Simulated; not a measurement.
# CaCl6Ti, a composed functional: a self-consistent calculation at fixed positions

Program: an electronic-structure code (development build), plane waves with its own PAW datasets. The cell is a known structure type with other elements put in, at an estimated volume. It was generated, and needn't be a real material.

## Input

Lengths are in Å, energies in eV and positions fractional. Keys for the starting density, mixing and convergence are left out.

```yaml
crystal:
  lattice:
    - [3.598008, 2.077306, 5.87552]
    - [-3.598008, 2.077306, 5.87552]
    - [-3.598008, -6.231929, 0.0]
  atoms:
    - { symbol: Ca, position: [0.0, 0.5, 0.5] }
    - { symbol: Cl, position: [0.468, 0.724, 0.234] }
    - { symbol: Cl, position: [0.958, 0.234, 0.724] }
    - { symbol: Cl, position: [0.958, 0.234, 0.234] }
    - { symbol: Cl, position: [0.532, 0.276, 0.766] }
    - { symbol: Cl, position: [0.042, 0.766, 0.766] }
    - { symbol: Cl, position: [0.042, 0.766, 0.276] }
    - { symbol: Ti, position: [0.0, 0.0, 0.0] }
kpoints:
  mp_grid: { grid: [2, 2, 2], shift: [0, 0, 0] }
magnetization:
  spin_polarized: false
scf:
  occupations: { method: fermi_dirac, width: 0.0219 }
hamiltonian:
  pseudopotentials: { kind: paw }
  xc:
    exchange: pbe
    correlation: pbe
    exx: { coeff: 0.11, omega: 0.16 }
basis:
  ecutwfc: 420
```

## Result

The hybrid ran on the mesh above. Its free energy and density were then corrected to a 4×3×3 mesh, by adding the change that a PBE run showed between the two meshes.

- Free energy: -10808.9707 eV per cell, -1351.1213 eV per atom (its zero depends on the PAW datasets)
- Valence electrons: 64
- k-points at the start of the run: 4
- Spin: not polarised

Electrons near each atom are the smooth valence density's integral over a sphere (radii in Å: Ca 1.40, Cl 1.28, Ti 1.40). The spheres may overlap, only waves up to 11 Å⁻¹ are summed, and the values aren't ionic charges.

| Atom | Electrons |
|---|---|
| Ca 1 | 8.38 |
| Cl 2 | 6.23 |
| Cl 3 | 6.23 |
| Cl 4 | 6.23 |
| Cl 5 | 6.23 |
| Cl 6 | 6.23 |
| Cl 7 | 6.23 |
| Ti 8 | 10.74 |

Long-wave Fourier components of the smooth valence density, as its integral over the cell times exp(-iG·r), in electrons:

| h k l | d, Å | Re | Im |
|---|---|---|---|
| 0 0 1 | 5.875 | 2.41 | 0.00 |
| 1 0 -1 | 5.875 | 2.41 | 0.00 |
| 0 1 0 | 5.875 | 2.41 | 0.00 |
| 1 1 0 | 5.875 | 14.5 | 0.00 |
| 1 0 0 | 5.088 | 27.5 | 0.00 |
| 0 1 1 | 5.088 | 27.5 | 0.00 |
| 1 1 -1 | 5.088 | 27.5 | 0.00 |
| 0 1 -1 | 3.598 | 5.54 | 0.00 |
| 1 0 -2 | 3.598 | 5.54 | 0.00 |
| 1 -1 -1 | 3.598 | 5.54 | 0.00 |
| 2 1 -1 | 3.598 | 6.26 | 0.00 |
| 1 1 1 | 3.598 | 6.26 | 0.00 |
| 1 2 0 | 3.598 | 6.26 | 0.00 |
| 1 -1 0 | 3.068 | -1.17 | 0.00 |

This state isn't known to be the ground state.
